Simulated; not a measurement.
# Y, r2SCAN: a self-consistent calculation at fixed positions

Program: an electronic-structure code (development build), plane waves with its own PAW datasets. The system is an isolated atom, molecule or cluster in a periodic box.

## Input

Lengths are in Å, energies in eV and positions fractional. Keys for the starting density, mixing and convergence are left out.

```yaml
crystal:
  lattice:
    - [7.999642, 0.0, 0.0]
    - [0.0, 8.267092, 0.0]
    - [0.0, 0.0, 8.05777]
  atoms:
    - { symbol: "Y", position: [0.5, 0.5, 0.5], spin: 1.0 }
kpoints:
  mp_grid: { grid: [1, 1, 1], shift: [0.0, 0.0, 0.0] }
magnetization:
  spin_polarized: true
scf:
  occupations: { method: gaussian, width: 0.1769 }
hamiltonian:
  pseudopotentials: { kind: paw }
  xc: r2scan
basis:
  ecutwfc: 500
```

## Result

- Free energy: -3855.8935 eV per cell, -3855.8935 eV per atom (its zero depends on the PAW datasets)
- Energy extrapolated to zero smearing: -3855.8935 eV per cell
- Valence electrons: 11
- k-points at the start of the run: 1
- Spin: collinear
- Total spin moment of the cell: about 1.0 μB

Electrons near each atom are the smooth valence density's integral over a sphere (radii in Å: Y 1.40). The spheres may overlap, only waves up to 11 Å⁻¹ are summed, and the values aren't ionic charges. The spin moments are the program's own, from other spheres that don't overlap.

| Atom | Electrons | Spin moment, μB |
|---|---|---|
| Y 1 | 8.73 | 0.99 |

Long-wave Fourier components of the smooth valence density, as its integral over the cell times exp(-iG·r), in electrons:

| h k l | d, Å | Re | Im |
|---|---|---|---|
| 0 1 0 | 8.267 | -9.54 | 0.00 |
| 0 0 1 | 8.058 | -9.45 | 0.00 |
| 1 0 0 | 8.000 | -9.42 | 0.00 |
| 0 1 1 | 5.770 | 8.40 | 0.00 |
| 0 1 -1 | 5.770 | 8.40 | 0.00 |
| 1 1 0 | 5.749 | 8.38 | 0.00 |
| 1 -1 0 | 5.749 | 8.38 | 0.00 |
| 1 0 1 | 5.677 | 8.27 | 0.00 |
| 1 0 -1 | 5.677 | 8.27 | 0.00 |
| 1 1 1 | 4.680 | -7.48 | 0.00 |
| 1 1 -1 | 4.680 | -7.48 | 0.00 |
| 1 -1 1 | 4.680 | -7.48 | 0.00 |
| 1 -1 -1 | 4.680 | -7.48 | 0.00 |
| 0 2 0 | 4.133 | 7.10 | 0.00 |

This state isn't known to be the ground state.
